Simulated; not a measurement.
# Ba2Mn2As2F2, PBE +U: a self-consistent calculation at fixed positions

Program: an electronic-structure code (development build), plane waves with its own PAW datasets. The cell is a slab in vacuum. It was generated, and needn't be a real material.

## Input

Lengths are in Å, energies in eV and positions fractional. Keys for the starting density, mixing and convergence are left out.

```yaml
crystal:
  lattice:
    - [9.546752, 0.0, 0.0]
    - [-0.168087, -4.362581, 0.0]
    - [0.0, 0.0, 19.31271809]
  atoms:
    - { symbol: Ba, position: [0.335972, 0.26663, 0.44362104] }
    - { symbol: Ba, position: [0.649933, 0.715476, 0.55987552] }
    - { symbol: Mn, position: [0.003909, 0.717728, 0.44031647] }
    - { symbol: Mn, position: [0.997172, 0.171258, 0.55057284] }
    - { symbol: As, position: [0.141616, 0.669563, 0.55065767] }
    - { symbol: As, position: [0.855522, 0.233431, 0.4515728] }
    - { symbol: F, position: [0.478553, 0.716863, 0.44012448] }
    - { symbol: F, position: [0.523959, 0.228153, 0.54821608] }
kpoints:
  mp_grid: { grid: [2, 4, 1], shift: [0.5, 0.0, 0.0] }
magnetization:
  spin_polarized: true
scf:
  occupations: { method: fermi_dirac }
hamiltonian:
  pseudopotentials: { kind: paw }
  xc: pbe
  hubbard:
    projectors: all-electron-ortho-atomic
    sites: [{ species: Mn, l: d, u: 3.13, j: 0.81 }]
efield:
  axis: 3
  dipole_correction: true
  amplitude: -0.097
basis:
  ecutwfc: 420
```

## Result

- Free energy: -31029.0066 eV per cell, -3878.6258 eV per atom (its zero depends on the PAW datasets)
- Energy extrapolated to zero smearing: -31028.9719 eV per cell
- Valence electrons: 94
- k-points at the start of the run: 4
- Spin: collinear
- Total spin moment of the cell: about -0.2 μB

Electrons near each atom are the smooth valence density's integral over a sphere (radii in Å: Ba 1.40, Mn 1.40, As 1.40, F 0.96). The spheres may overlap, only waves up to 11 Å⁻¹ are summed, and the values aren't ionic charges. The spin moments are the program's own, from other spheres that don't overlap.

| Atom | Electrons | Spin moment, μB |
|---|---|---|
| Ba 1 | 7.36 | -0.01 |
| Ba 2 | 7.34 | 0.00 |
| Mn 3 | 14.00 | -4.08 |
| Mn 4 | 14.12 | 3.90 |
| As 5 | 14.09 | -0.01 |
| As 6 | 14.14 | -0.01 |
| F 7 | 6.69 | 0.00 |
| F 8 | 6.70 | 0.00 |

Long-wave Fourier components of the smooth valence density, as the integral over the cell of the density times exp(-iG·r), in electrons:

| h k l | d, Å | Re | Im |
|---|---|---|---|
| 0 0 1 | 19.313 | -87.4 | -0.87 |
| 0 0 2 | 9.656 | 69.4 | 1.42 |
| 1 0 0 | 9.540 | 23.5 | -0.26 |
| 1 0 1 | 8.553 | -20.7 | -0.14 |
| 1 0 -1 | 8.553 | -23.5 | 0.56 |
| 1 0 2 | 6.786 | 15.4 | 0.49 |
| 1 0 -2 | 6.786 | 21.2 | -0.62 |
| 0 0 3 | 6.438 | -44.2 | -1.39 |
| 1 0 3 | 5.336 | -8.07 | -0.69 |
| 1 0 -3 | 5.336 | -17.3 | 0.36 |
| 0 0 4 | 4.828 | 17.1 | 0.67 |
| 2 0 0 | 4.770 | 27.1 | -0.88 |
| 2 0 1 | 4.631 | -13.2 | 0.02 |
| 2 0 -1 | 4.631 | -37.5 | 1.48 |

This state isn't known to be the ground state.
